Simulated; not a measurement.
# PbTiO3, a composed functional: a self-consistent calculation at fixed positions

Program: an electronic-structure code (development build), plane waves with its own PAW datasets. The cell matches entry 2107528 of the Crystallography Open Database, at 1.030 times its volume per atom.

## Input

Lengths are in Å, energies in eV and positions fractional. Keys for the starting density, mixing and convergence are left out.

```yaml
crystal:
  lattice:
    - [3.98979629, 0.0, 0.0]
    - [0.0, 3.98979629, 0.0]
    - [0.0, 0.0, 4.05625418]
  atoms:
    - { symbol: Pb, position: [0.0, 0.0, 0.0] }
    - { symbol: Ti, position: [0.5, 0.5, 0.523] }
    - { symbol: O, position: [0.5, 0.5, 0.061] }
    - { symbol: O, position: [0.5, 0.0, 0.563] }
    - { symbol: O, position: [0.0, 0.5, 0.563] }
kpoints:
  mp_grid: { grid: [5, 5, 5], shift: [0.0, 0.0, 0.0] }
magnetization:
  spin_polarized: false
scf:
  occupations: { method: fermi_dirac }
  lower_state_search: "off"
hamiltonian:
  pseudopotentials: { kind: paw }
  xc: { exchange: rpw86, correlation: lyp }
basis:
  ecutwfc: 420
```

## Result

- Free energy: -16222.9825 eV per cell, -3244.5965 eV per atom (its zero depends on the PAW datasets)
- Energy extrapolated to zero smearing: -16222.9825 eV per cell
- Valence electrons: 44
- k-points at the start of the run: 18
- Spin: not polarised

Electrons near each atom are the smooth valence density's integral over a sphere (radii in Å: Pb 1.40, Ti 1.40, O 0.95). The spheres may overlap, only waves up to 11 Å⁻¹ are summed, and the values aren't ionic charges.

| Atom | Electrons |
|---|---|
| Pb 1 | 11.77 |
| Ti 2 | 11.67 |
| O 3 | 5.69 |
| O 4 | 5.70 |
| O 5 | 5.70 |

Long-wave Fourier components of the smooth valence density, as its integral over the cell times exp(-iG·r), in electrons:

| h k l | d, Å | Re | Im |
|---|---|---|---|
| 0 0 1 | 4.056 | -3.88 | 3.27 |
| 0 1 0 | 3.990 | -4.38 | 0.00 |
| 1 0 0 | 3.990 | -4.38 | 0.00 |
| 0 1 1 | 2.844 | 9.76 | 0.65 |
| 0 1 -1 | 2.844 | 9.76 | -0.65 |
| 1 0 1 | 2.844 | 9.76 | 0.65 |
| 1 0 -1 | 2.844 | 9.76 | -0.65 |
| 1 1 0 | 2.821 | 9.41 | 0.00 |
| 1 -1 0 | 2.821 | 9.41 | 0.00 |
| 1 1 1 | 2.316 | 9.96 | -3.41 |
| 1 1 -1 | 2.316 | 9.96 | 3.41 |
| 1 -1 1 | 2.316 | 9.96 | -3.41 |
| 1 -1 -1 | 2.316 | 9.96 | 3.41 |
| 0 0 2 | 2.028 | 15.7 | -8.03 |

This state isn't known to be the ground state.
